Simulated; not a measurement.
# Na3Pb9, a composed functional: a self-consistent calculation at fixed positions

Program: an electronic-structure code (development build), plane waves with its own PAW datasets. The cell is a slab in vacuum. It was generated, and needn't be a real material.

## Input

Lengths are in Å, energies in eV and positions fractional. Keys for the starting density, mixing and convergence are left out.

```yaml
crystal:
  lattice:
    - [4.723374, 0.0, 0.0]
    - [-0.003835, -4.727795, 0.0]
    - [0.0, 0.0, 28.82575519]
  atoms:
    - { symbol: Na, position: [0.954126, 0.984571, 0.37224876] }
    - { symbol: Na, position: [0.001684, 0.990323, 0.54265873] }
    - { symbol: Na, position: [0.977311, 0.976998, 0.70356176] }
    - { symbol: Pb, position: [0.538333, 0.972511, 0.29935865] }
    - { symbol: Pb, position: [0.491981, 0.975499, 0.45923403] }
    - { symbol: Pb, position: [0.498462, 0.018999, 0.61878432] }
    - { symbol: Pb, position: [0.966112, 0.519989, 0.29487519] }
    - { symbol: Pb, position: [0.010346, 0.468197, 0.45239868] }
    - { symbol: Pb, position: [0.006845, 0.498411, 0.61499418] }
    - { symbol: Pb, position: [0.489378, 0.501099, 0.37286581] }
    - { symbol: Pb, position: [0.555601, 0.512856, 0.54204091] }
    - { symbol: Pb, position: [0.497739, 0.513099, 0.70512481] }
kpoints:
  mp_grid: { grid: [4, 4, 1], shift: [0.0, 0.5, 0.0] }
magnetization:
  spin_polarized: false
scf:
  occupations: { method: methfessel_paxton, width: 0.0199 }
  lower_state_search: "off"
hamiltonian:
  pseudopotentials: { kind: paw }
  xc: { exchange: r2scan, correlation: pbesol }
efield:
  axis: 3
  dipole_correction: true
basis:
  ecutwfc: 500
```

## Result

- Free energy: -111889.6089 eV per cell, -9324.1341 eV per atom (its zero depends on the PAW datasets)
- Energy extrapolated to zero smearing: -111889.6090 eV per cell
- Valence electrons: 153
- k-points at the start of the run: 8
- Spin: not polarised

Electrons near each atom are the smooth valence density's integral over a sphere (radii in Å: Na 1.40, Pb 1.40). The spheres may overlap, only waves up to 11 Å⁻¹ are summed, and the values aren't ionic charges.

| Atom | Electrons |
|---|---|
| Na 1 | 8.37 |
| Na 2 | 8.34 |
| Na 3 | 8.23 |
| Pb 4 | 12.06 |
| Pb 5 | 12.02 |
| Pb 6 | 12.06 |
| Pb 7 | 12.02 |
| Pb 8 | 12.03 |
| Pb 9 | 12.07 |
| Pb 10 | 12.11 |
| Pb 11 | 12.09 |
| Pb 12 | 11.96 |

Long-wave Fourier components of the smooth valence density, as the integral over the cell of the density times exp(-iG·r), in electrons:

| h k l | d, Å | Re | Im |
|---|---|---|---|
| 0 0 1 | 28.826 | -99.8 | -4.05 |
| 0 0 2 | 14.413 | 3.09 | 1.33 |
| 0 0 3 | 9.609 | 35.3 | 4.92 |
| 0 0 4 | 7.206 | -5.95 | -6.20 |
| 0 0 5 | 5.765 | -18.6 | 0.28 |
| 0 0 6 | 4.804 | -0.06 | 7.13 |
| 0 1 0 | 4.728 | -8.83 | 5.40 |
| 1 0 0 | 4.723 | -8.45 | 8.91 |
| 0 1 1 | 4.665 | 7.29 | -2.78 |
| 0 1 -1 | 4.665 | 3.22 | -0.97 |
| 1 0 1 | 4.661 | 9.13 | -6.44 |
| 1 0 -1 | 4.661 | 1.57 | -2.56 |
| 0 1 2 | 4.492 | -1.24 | -3.82 |
| 0 1 -2 | 4.492 | 2.26 | -3.14 |

This state isn't known to be the ground state.
